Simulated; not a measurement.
# F6NiCs2, r2SCAN: a self-consistent calculation at fixed positions

Program: an electronic-structure code (development build), plane waves with its own PAW datasets. The cell is a known structure type with other elements put in, at an estimated volume. It was generated, and needn't be a real material.

## Input

Lengths are in Å, energies in eV and positions fractional. Keys for the starting density, mixing and convergence are left out.

```yaml
crystal:
  lattice:
    - [0.0, 4.28130074, 4.28130074]
    - [4.28130074, 0.0, 4.28130074]
    - [4.28130074, 4.28130074, 0.0]
  atoms:
    - { symbol: F, position: [0.798, 0.202, 0.202] }
    - { symbol: F, position: [0.202, 0.798, 0.202] }
    - { symbol: F, position: [0.202, 0.798, 0.798] }
    - { symbol: F, position: [0.798, 0.202, 0.798] }
    - { symbol: F, position: [0.202, 0.202, 0.798] }
    - { symbol: F, position: [0.798, 0.798, 0.202] }
    - { symbol: Ni, position: [0.0, 0.0, 0.0], spin: 2.0 }
    - { symbol: Cs, position: [0.25, 0.25, 0.25] }
    - { symbol: Cs, position: [0.75, 0.75, 0.75] }
kpoints:
  mp_grid: { grid: [4, 4, 4], shift: [0.0, 0.0, 0.0] }
magnetization:
  spin_polarized: true
scf:
  occupations: { method: fermi_dirac }
hamiltonian:
  pseudopotentials: { kind: paw }
  xc: r2scan
basis:
  ecutwfc: 500
```

## Result

- Free energy: -22080.4763 eV per cell, -2453.3863 eV per atom (its zero depends on the PAW datasets)
- Energy extrapolated to zero smearing: -22080.4763 eV per cell
- Valence electrons: 78
- k-points at the start of the run: 8
- Spin: collinear, with every site's spin moment under 0.01 μB

Electrons near each atom are the smooth valence density's integral over a sphere (radii in Å: F 0.96, Ni 1.38, Cs 1.40). The spheres may overlap, only waves up to 11 Å⁻¹ are summed, and the values aren't ionic charges.

| Atom | Electrons |
|---|---|
| F 1 | 6.76 |
| F 2 | 6.76 |
| F 3 | 6.76 |
| F 4 | 6.76 |
| F 5 | 6.76 |
| F 6 | 6.76 |
| Ni 7 | 20.77 |
| Cs 8 | 6.75 |
| Cs 9 | 6.75 |

Long-wave Fourier components of the smooth valence density, as its integral over the cell times exp(-iG·r), in electrons:

| h k l | d, Å | Re | Im |
|---|---|---|---|
| 0 0 1 | 4.944 | 27.1 | 0.00 |
| 0 1 0 | 4.944 | 27.1 | 0.00 |
| 1 0 0 | 4.944 | 27.1 | 0.00 |
| 1 1 1 | 4.944 | 27.1 | 0.00 |
| 0 1 1 | 4.281 | 19.6 | 0.00 |
| 1 0 1 | 4.281 | 19.6 | 0.00 |
| 1 1 0 | 4.281 | 19.6 | 0.00 |
| 0 1 -1 | 3.027 | 12.2 | 0.00 |
| 1 0 -1 | 3.027 | 12.2 | 0.00 |
| 1 1 2 | 3.027 | 12.2 | 0.00 |
| 1 2 1 | 3.027 | 12.2 | 0.00 |
| 1 -1 0 | 3.027 | 12.2 | 0.00 |
| 2 1 1 | 3.027 | 12.2 | 0.00 |
| 0 1 2 | 2.582 | 10.3 | 0.00 |

This state isn't known to be the ground state.
